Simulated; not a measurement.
# Cu4CdHo, r2SCAN: a self-consistent calculation at fixed positions

Program: an electronic-structure code (development build), plane waves with its own PAW datasets. The cell is strained, with displaced atoms. It was generated, and needn't be a real material.

## Input

Lengths are in Å, energies in eV and positions fractional. Keys for the starting density, mixing and convergence are left out.

```yaml
crystal:
  lattice:
    - [-0.079854, 3.512748, 3.517534]
    - [3.507187, -0.09489, 3.53257]
    - [3.47112, 3.491717, -0.058823]
  atoms:
    - { symbol: Cu, position: [0.350393, 0.28198, 0.477934] }
    - { symbol: Cu, position: [0.921157, 0.361336, 0.319116] }
    - { symbol: Cu, position: [0.369806, 0.38096, 0.876545] }
    - { symbol: Cu, position: [0.476915, 0.771783, 0.359722] }
    - { symbol: Cd, position: [0.027089, 0.025099, 0.957725] }
    - { symbol: Ho, position: [0.794604, 0.637072, 0.701909] }
kpoints:
  mp_grid: { grid: [4, 4, 5], shift: [0.0, 0.0, 0.0] }
magnetization:
  spin_polarized: true
scf:
  occupations: { method: fermi_dirac }
hamiltonian:
  pseudopotentials: { kind: paw }
  xc: r2scan
basis:
  ecutwfc: 500
```

## Result

- Free energy: -46123.4346 eV per cell, -7687.2391 eV per atom (its zero depends on the PAW datasets)
- Energy extrapolated to zero smearing: -46123.3865 eV per cell
- Valence electrons: 117
- k-points at the start of the run: 42
- Spin: collinear
- Total spin moment of the cell: about 4.0 μB

Electrons near each atom are the smooth valence density's integral over a sphere (radii in Å: Cu 1.40, Cd 1.40, Ho 1.40). The spheres may overlap, only waves up to 11 Å⁻¹ are summed, and the values aren't ionic charges. The spin moments are the program's own, from other spheres that don't overlap.

| Atom | Electrons | Spin moment, μB |
|---|---|---|
| Cu 1 | 19.05 | 0.00 |
| Cu 2 | 19.01 | 0.00 |
| Cu 3 | 18.91 | 0.00 |
| Cu 4 | 18.88 | 0.00 |
| Cd 5 | 19.08 | 0.00 |
| Ho 6 | 19.20 | 3.92 |

Long-wave Fourier components of the smooth valence density, as its integral over the cell times exp(-iG·r), in electrons:

| h k l | d, Å | Re | Im |
|---|---|---|---|
| 0 1 0 | 4.148 | -18.4 | -13.8 |
| 1 0 0 | 4.125 | -2.42 | -6.98 |
| 0 0 1 | 4.092 | -11.2 | 1.28 |
| 1 1 1 | 4.003 | 1.93 | 8.42 |
| 1 1 0 | 3.554 | -13.0 | -14.8 |
| 1 0 1 | 3.548 | 16.8 | -2.98 |
| 0 1 1 | 3.527 | 11.2 | -8.38 |
| 1 -1 0 | 2.544 | 27.7 | 3.17 |
| 0 1 -1 | 2.538 | 14.2 | 2.24 |
| 1 0 -1 | 2.520 | 15.5 | -3.35 |
| 1 2 1 | 2.487 | 18.9 | -6.05 |
| 2 1 1 | 2.485 | 20.3 | -5.55 |
| 1 1 2 | 2.461 | 17.3 | 28.2 |
| 1 -1 1 | 2.168 | 32.4 | 26.4 |

This state isn't known to be the ground state. An open f shell has many self-consistent states, and a run often ends in a higher one.
